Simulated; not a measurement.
# ZnCl2, BLYP: a self-consistent calculation at fixed positions

Program: an electronic-structure code (development build), plane waves with its own PAW datasets. The cell is a known structure type with other elements put in, at an estimated volume. It was generated, and needn't be a real material.

## Input

Lengths are in Å, energies in eV and positions fractional. Keys for the starting density, mixing and convergence are left out.

```yaml
crystal:
  lattice:
    - [3.705096, 0.0, 0.0]
    - [-1.852548, 3.208709, 0.0]
    - [-1.852548, 1.06957, 5.60095]
  atoms:
    - { symbol: Zn, position: [0.0, 0.0, 0.0] }
    - { symbol: Cl, position: [0.25, 0.75, 0.75] }
    - { symbol: Cl, position: [0.75, 0.25, 0.25] }
kpoints:
  mp_grid: { grid: [6, 6, 3], shift: [0.0, 0.0, 0.0] }
magnetization:
  spin_polarized: false
scf:
  occupations: { method: gaussian, width: 0.013 }
  lower_state_search: "off"
hamiltonian:
  pseudopotentials: { kind: paw }
  xc: blyp
basis:
  ecutwfc: 420
```

## Result

- Free energy: -5500.8058 eV per cell, -1833.6019 eV per atom (its zero depends on the PAW datasets)
- Energy extrapolated to zero smearing: -5500.8058 eV per cell
- Valence electrons: 26
- k-points at the start of the run: 34
- Spin: not polarised

Electrons near each atom are the smooth valence density's integral over a sphere (radii in Å: Zn 1.40, Cl 1.28). The spheres may overlap, only waves up to 11 Å⁻¹ are summed, and the values aren't ionic charges.

| Atom | Electrons |
|---|---|
| Zn 1 | 10.93 |
| Cl 2 | 6.20 |
| Cl 3 | 6.20 |

Long-wave Fourier components of the smooth valence density, as the integral over the cell of the density times exp(-iG·r), in electrons:

| h k l | d, Å | Re | Im |
|---|---|---|---|
| 0 0 1 | 5.601 | 10.5 | 0.00 |
| 0 1 0 | 3.152 | 8.55 | 0.00 |
| 1 0 0 | 3.152 | 8.55 | 0.00 |
| 1 -1 -1 | 3.152 | 8.55 | 0.00 |
| 0 1 1 | 2.998 | 1.33 | 0.00 |
| 1 -1 0 | 2.998 | 1.33 | 0.00 |
| 1 0 -1 | 2.998 | 1.33 | 0.00 |
| 0 0 2 | 2.800 | 1.80 | 0.00 |
| 0 1 -1 | 2.550 | 13.0 | 0.00 |
| 1 0 1 | 2.550 | 13.0 | 0.00 |
| 1 -1 -2 | 2.550 | 13.0 | 0.00 |
| 0 1 2 | 2.321 | 7.10 | 0.00 |
| 1 0 -2 | 2.321 | 7.10 | 0.00 |
| 1 -1 1 | 2.321 | 7.10 | 0.00 |

This state isn't known to be the ground state.
